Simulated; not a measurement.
# Tl3La, a composed functional: a self-consistent calculation at fixed positions

Program: an electronic-structure code (development build), plane waves with its own PAW datasets. The cell is strained, with displaced atoms. It was generated, and needn't be a real material.

## Input

Lengths are in Å, energies in eV and positions fractional. Keys for the starting density, mixing and convergence are left out.

```yaml
crystal:
  lattice:
    - [4.88116, -0.026597, 0.061388]
    - [-0.026597, 4.886366, 0.004573]
    - [0.061388, 0.004573, 4.845357]
  atoms:
    - { symbol: Tl, position: [0.963512, 0.507257, 0.46791] }
    - { symbol: Tl, position: [0.472094, 0.975144, 0.511908] }
    - { symbol: Tl, position: [0.535886, 0.469854, 0.946117] }
    - { symbol: La, position: [0.943551, 0.962192, 0.033753] }
kpoints:
  mp_grid: { grid: [4, 4, 4], shift: [0.5, 0.0, 0.5] }
magnetization:
  spin_polarized: false
scf:
  occupations: { method: fermi_dirac }
  lower_state_search: "off"
hamiltonian:
  pseudopotentials: { kind: paw }
  xc: { exchange: { rpbe: 0.5, rpw86: 0.5 }, correlation: vwn5 }
basis:
  ecutwfc: 420
```

## Result

- Free energy: -41118.1502 eV per cell, -10279.5376 eV per atom (its zero depends on the PAW datasets)
- Energy extrapolated to zero smearing: -41118.1057 eV per cell
- Valence electrons: 50
- k-points at the start of the run: 32
- Spin: not polarised

Electrons near each atom are the smooth valence density's integral over a sphere (radii in Å: Tl 1.40, La 1.40). The spheres may overlap, only waves up to 11 Å⁻¹ are summed, and the values aren't ionic charges.

| Atom | Electrons |
|---|---|
| Tl 1 | 11.40 |
| Tl 2 | 11.38 |
| Tl 3 | 11.40 |
| La 4 | 8.29 |

Long-wave Fourier components of the smooth valence density, as its integral over the cell times exp(-iG·r), in electrons:

| h k l | d, Å | Re | Im |
|---|---|---|---|
| 0 1 0 | 4.886 | -2.94 | 1.83 |
| 1 0 0 | 4.880 | -3.15 | 5.25 |
| 0 0 1 | 4.844 | -3.34 | 0.53 |
| 1 0 1 | 3.482 | -2.37 | -2.72 |
| 1 -1 0 | 3.472 | -3.47 | -4.95 |
| 0 1 1 | 3.444 | -2.05 | -3.28 |
| 0 1 -1 | 3.437 | -3.50 | -0.44 |
| 1 1 0 | 3.434 | -3.36 | -1.54 |
| 1 0 -1 | 3.395 | -2.86 | 8.54 |
| 1 -1 1 | 2.844 | 22.4 | 1.80 |
| 1 1 1 | 2.827 | 21.7 | 7.32 |
| 1 -1 -1 | 2.800 | 20.7 | -2.18 |
| 1 1 -1 | 2.776 | 20.4 | 2.53 |
| 0 2 0 | 2.443 | 17.6 | 4.32 |

This state isn't known to be the ground state.
